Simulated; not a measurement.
# B2Ho, HSE06: a self-consistent calculation at fixed positions

Program: an electronic-structure code (development build), plane waves with its own PAW datasets. The cell is a known structure type with other elements put in, at an estimated volume. It was generated, and needn't be a real material.

## Input

Lengths are in Å, energies in eV and positions fractional. Keys for the starting density, mixing and convergence are left out.

```yaml
crystal:
  lattice:
    - [1.609081, 2.787006, 0.0]
    - [-1.609081, 2.787006, 0.0]
    - [0.0, 0.0, 3.821021]
  atoms:
    - { symbol: B, position: [0.3333, 0.3334, 0.5], spin: 0.0 }
    - { symbol: B, position: [0.6666, 0.6667, 0.5], spin: 0.0 }
    - { symbol: Ho, position: [0.0, 0.0, 0.0], spin: 4.0 }
kpoints:
  mp_grid: { grid: [4, 4, 3], shift: [0, 0, 0] }
magnetization:
  spin_polarized: true
scf:
  occupations: { method: methfessel_paxton, width: 0.0833 }
hamiltonian:
  pseudopotentials: { kind: paw }
  xc: hse06
basis:
  ecutwfc: 420
```

## Result

The hybrid ran on the mesh above. Its free energy and density were then corrected to a 6×6×5 mesh, by adding the change that a PBE run showed between the two meshes.

- Free energy: -11633.7647 eV per cell, -3877.9216 eV per atom (its zero depends on the PAW datasets)
- Valence electrons: 27
- Spin: collinear
- Total spin moment of the cell: about 4.2 μB

Electrons near each atom are the smooth valence density's integral over a sphere (radii in Å: B 1.15, Ho 1.40). The spheres may overlap, only waves up to 11 Å⁻¹ are summed, and the values aren't ionic charges. The spin moments are the program's own, from other spheres that don't overlap.

| Atom | Electrons | Spin moment, μB |
|---|---|---|
| B 1 | 3.08 | 0.00 |
| B 2 | 3.08 | 0.00 |
| Ho 3 | 19.10 | 4.05 |

Long-wave Fourier components of the smooth valence density, as its integral over the cell times exp(-iG·r), in electrons:

| h k l | d, Å | Re | Im |
|---|---|---|---|
| 0 0 1 | 3.821 | 11.7 | 0.00 |
| 0 1 0 | 2.787 | 11.4 | 0.00 |
| 1 0 0 | 2.787 | 11.4 | 0.00 |
| 1 1 0 | 2.787 | 11.4 | 0.00 |
| 0 1 1 | 2.252 | 11.3 | 0.00 |
| 0 1 -1 | 2.252 | 11.3 | 0.00 |
| 1 0 1 | 2.252 | 11.3 | 0.00 |
| 1 0 -1 | 2.252 | 11.3 | 0.00 |
| 1 1 1 | 2.252 | 11.3 | 0.00 |
| 1 1 -1 | 2.252 | 11.3 | 0.00 |
| 0 0 2 | 1.911 | 9.44 | 0.00 |
| 1 -1 0 | 1.609 | 6.87 | 0.00 |
| 1 2 0 | 1.609 | 6.85 | 0.00 |
| 2 1 0 | 1.609 | 6.87 | 0.00 |

This state isn't known to be the ground state. A hybrid can settle in a wrong state on a partly filled d or f shell, so these values are doubtful.
